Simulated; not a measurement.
# Fe4P2O10, a composed functional: a self-consistent calculation at fixed positions

Program: an electronic-structure code (development build), plane waves with its own PAW datasets. The cell matches entry 1545075 of the Crystallography Open Database, at 1.025 times its volume per atom.

## Input

Lengths are in Å, energies in eV and positions fractional. Keys for the starting density, mixing and convergence are left out.

```yaml
crystal:
  lattice:
    - [-2.70066702, 2.70066702, 6.30369044]
    - [2.70066702, -2.70066702, 6.30369044]
    - [2.70066702, 2.70066702, -6.30369044]
  atoms:
    - { symbol: Fe, position: [0.5, 0.5, 0.0] }
    - { symbol: Fe, position: [0.5, 0.0, 0.0] }
    - { symbol: Fe, position: [0.0, 0.5, 0.5] }
    - { symbol: Fe, position: [0.5, 0.5, 0.5] }
    - { symbol: P, position: [0.875, 0.125, 0.75] }
    - { symbol: P, position: [0.125, 0.875, 0.25] }
    - { symbol: O, position: [0.2947, 0.808, 0.4867] }
    - { symbol: O, position: [0.808, 0.8213, 0.5133] }
    - { symbol: O, position: [0.8213, 0.808, 0.0133] }
    - { symbol: O, position: [0.808, 0.2947, 0.9867] }
    - { symbol: O, position: [0.7053, 0.192, 0.5133] }
    - { symbol: O, position: [0.192, 0.7053, 0.0133] }
    - { symbol: O, position: [0.1787, 0.192, 0.9867] }
    - { symbol: O, position: [0.192, 0.1787, 0.4867] }
    - { symbol: O, position: [0.625, 0.375, 0.25] }
    - { symbol: O, position: [0.375, 0.625, 0.75] }
kpoints:
  mp_grid: { grid: [4, 4, 5], shift: [0.5, 0.5, 0.0] }
magnetization:
  spin_polarized: false
scf:
  occupations: { method: cold, width: 0.0154 }
  lower_state_search: "off"
hamiltonian:
  pseudopotentials: { kind: paw }
  xc: { exchange: { b88: 0.16, rpbe: 0.84 }, correlation: pbe }
basis:
  ecutwfc: 420
```

## Result

- Free energy: -25148.1991 eV per cell, -1571.7624 eV per atom (its zero depends on the PAW datasets)
- Energy extrapolated to zero smearing: -25148.1987 eV per cell
- Valence electrons: 134
- k-points at the start of the run: 26
- Spin: not polarised

Electrons near each atom are the smooth valence density's integral over a sphere (radii in Å: Fe 1.40, P 1.39, O 0.95). The spheres may overlap, only waves up to 11 Å⁻¹ are summed, and the values aren't ionic charges.

| Atom | Electrons |
|---|---|
| Fe 1 | 15.66 |
| Fe 2 | 15.66 |
| Fe 3 | 15.66 |
| Fe 4 | 15.66 |
| P 5 | 9.85 |
| P 6 | 9.85 |
| O 7 | 5.90 |
| O 8 | 5.90 |
| O 9 | 5.90 |
| O 10 | 5.90 |
| O 11 | 5.90 |
| O 12 | 5.90 |
| O 13 | 5.90 |
| O 14 | 5.90 |
| O 15 | 5.58 |
| O 16 | 5.58 |

Long-wave Fourier components of the smooth valence density, as its integral over the cell times exp(-iG·r), in electrons:

| h k l | d, Å | Re | Im |
|---|---|---|---|
| 0 1 0 | 4.965 | -21.4 | 0.00 |
| 0 1 -1 | 4.965 | 21.4 | 0.00 |
| 1 0 0 | 4.965 | -21.4 | 0.00 |
| 1 0 -1 | 4.965 | -21.4 | 0.00 |
| 1 2 -2 | 3.317 | -35.7 | 0.00 |
| 1 2 -1 | 3.317 | -35.7 | 0.00 |
| 2 1 -2 | 3.317 | -35.7 | 0.00 |
| 2 1 -1 | 3.317 | 35.7 | 0.00 |
| 0 2 -1 | 3.267 | -15.0 | 0.00 |
| 1 1 0 | 3.267 | 15.0 | 0.00 |
| 1 1 -2 | 3.267 | -15.0 | 0.00 |
| 2 0 -1 | 3.267 | 15.0 | 0.00 |
| 2 2 -2 | 3.152 | 37.8 | 0.00 |
| 1 -1 1 | 2.701 | -10.8 | 0.00 |

This state isn't known to be the ground state.
